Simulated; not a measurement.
# DyTe, PBE: a self-consistent calculation at fixed positions

Program: an electronic-structure code (development build), plane waves with its own PAW datasets. The cell matches entry 9008626 of the Crystallography Open Database, at 1.018 times its volume per atom.

## Input

Lengths are in Å, energies in eV and positions fractional. Keys for the starting density, mixing and convergence are left out.

```yaml
crystal:
  lattice:
    - [0.0, 3.064185, 3.064185]
    - [3.064185, 0.0, 3.064185]
    - [3.064185, 3.064185, 0.0]
  atoms:
    - { symbol: Dy, position: [0.0, 0.0, 0.0] }
    - { symbol: Te, position: [0.5, 0.5, 0.5] }
kpoints:
  mp_grid: { grid: [5, 5, 5], shift: [0.0, 0.0, 0.0] }
magnetization:
  spin_polarized: false
scf:
  occupations: { method: fermi_dirac }
  lower_state_search: "off"
hamiltonian:
  pseudopotentials: { kind: paw }
  xc: pbe
basis:
  ecutwfc: 420
```

## Result

- Free energy: -17584.9826 eV per cell, -8792.4913 eV per atom (its zero depends on the PAW datasets)
- Energy extrapolated to zero smearing: -17584.5926 eV per cell
- Valence electrons: 36
- k-points at the start of the run: 10
- Spin: not polarised

Electrons near each atom are the smooth valence density's integral over a sphere (radii in Å: Dy 1.40, Te 1.40). The spheres may overlap, only waves up to 11 Å⁻¹ are summed, and the values aren't ionic charges.

| Atom | Electrons |
|---|---|
| Dy 1 | 17.95 |
| Te 2 | 14.30 |

Long-wave Fourier components of the smooth valence density, as its integral over the cell times exp(-iG·r), in electrons:

| h k l | d, Å | Re | Im |
|---|---|---|---|
| 0 0 1 | 3.538 | 3.33 | 0.00 |
| 0 1 0 | 3.538 | 3.33 | 0.00 |
| 1 0 0 | 3.538 | 3.33 | 0.00 |
| 1 1 1 | 3.538 | 3.33 | 0.00 |
| 0 1 1 | 3.064 | 22.5 | 0.00 |
| 1 0 1 | 3.064 | 22.5 | 0.00 |
| 1 1 0 | 3.064 | 22.5 | 0.00 |
| 0 1 -1 | 2.167 | 16.2 | 0.00 |
| 1 0 -1 | 2.167 | 16.2 | 0.00 |
| 1 1 2 | 2.167 | 16.2 | 0.00 |
| 1 -1 0 | 2.167 | 16.2 | 0.00 |
| 1 2 1 | 2.167 | 16.2 | 0.00 |
| 2 1 1 | 2.167 | 16.2 | 0.00 |
| 0 1 2 | 1.848 | 2.58 | 0.00 |

This state isn't known to be the ground state.
